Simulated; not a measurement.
# Sb2TeMg2, a composed functional: a self-consistent calculation at fixed positions

Program: an electronic-structure code (development build), plane waves with its own PAW datasets. The cell is a known structure type with other elements put in, then strained and with its atoms displaced. It was generated, and needn't be a real material.

## Input

Lengths are in Å, energies in eV and positions fractional. Keys for the starting density, mixing and convergence are left out.

```yaml
crystal:
  lattice:
    - [4.802824, 0.025283, -0.013643]
    - [-2.379516, 4.170173, 0.002226]
    - [-0.022122, -0.008604, 7.833876]
  atoms:
    - { symbol: Sb, position: [0.69323, 0.34952, 0.241929] }
    - { symbol: Sb, position: [0.312635, 0.63792, 0.749898] }
    - { symbol: Te, position: [0.983723, 0.964051, 0.988504] }
    - { symbol: Mg, position: [0.689147, 0.35779, 0.612644] }
    - { symbol: Mg, position: [0.33255, 0.645944, 0.35353] }
kpoints:
  mp_grid: { grid: [4, 4, 3], shift: [0.5, 0.5, 0.0] }
magnetization:
  spin_polarized: false
scf:
  occupations: { method: fermi_dirac, width: 0.0567 }
  lower_state_search: "off"
hamiltonian:
  pseudopotentials: { kind: paw }
  xc: { exchange: r2scan, correlation: pbesol }
basis:
  ecutwfc: 500
```

## Result

- Free energy: -23877.8269 eV per cell, -4775.5654 eV per atom (its zero depends on the PAW datasets)
- Energy extrapolated to zero smearing: -23877.8035 eV per cell
- Valence electrons: 66
- k-points at the start of the run: 24
- Spin: not polarised

Electrons near each atom are the smooth valence density's integral over a sphere (radii in Å: Sb 1.40, Te 1.40, Mg 1.40). The spheres may overlap, only waves up to 11 Å⁻¹ are summed, and the values aren't ionic charges.

| Atom | Electrons |
|---|---|
| Sb 1 | 13.10 |
| Sb 2 | 13.04 |
| Te 3 | 13.88 |
| Mg 4 | 8.80 |
| Mg 5 | 8.79 |

Long-wave Fourier components of the smooth valence density, as its integral over the cell times exp(-iG·r), in electrons:

| h k l | d, Å | Re | Im |
|---|---|---|---|
| 0 0 1 | 7.834 | 2.59 | -0.29 |
| 1 0 0 | 4.184 | -3.35 | 1.84 |
| 0 1 0 | 4.183 | -12.1 | 2.18 |
| 1 -1 0 | 4.146 | -6.55 | -0.43 |
| 0 0 2 | 3.917 | -11.0 | 0.36 |
| 1 0 -1 | 3.700 | 5.86 | -1.36 |
| 0 1 -1 | 3.693 | 24.7 | 2.13 |
| 0 1 1 | 3.686 | 9.10 | 3.57 |
| 1 0 1 | 3.681 | 24.4 | 1.82 |
| 1 -1 -1 | 3.670 | 22.9 | -2.72 |
| 1 -1 1 | 3.659 | 7.41 | 0.76 |
| 1 0 -2 | 2.868 | 2.85 | 2.59 |
| 0 1 -2 | 2.862 | 31.1 | -1.87 |
| 0 1 2 | 2.856 | 8.05 | 2.05 |

This state isn't known to be the ground state.
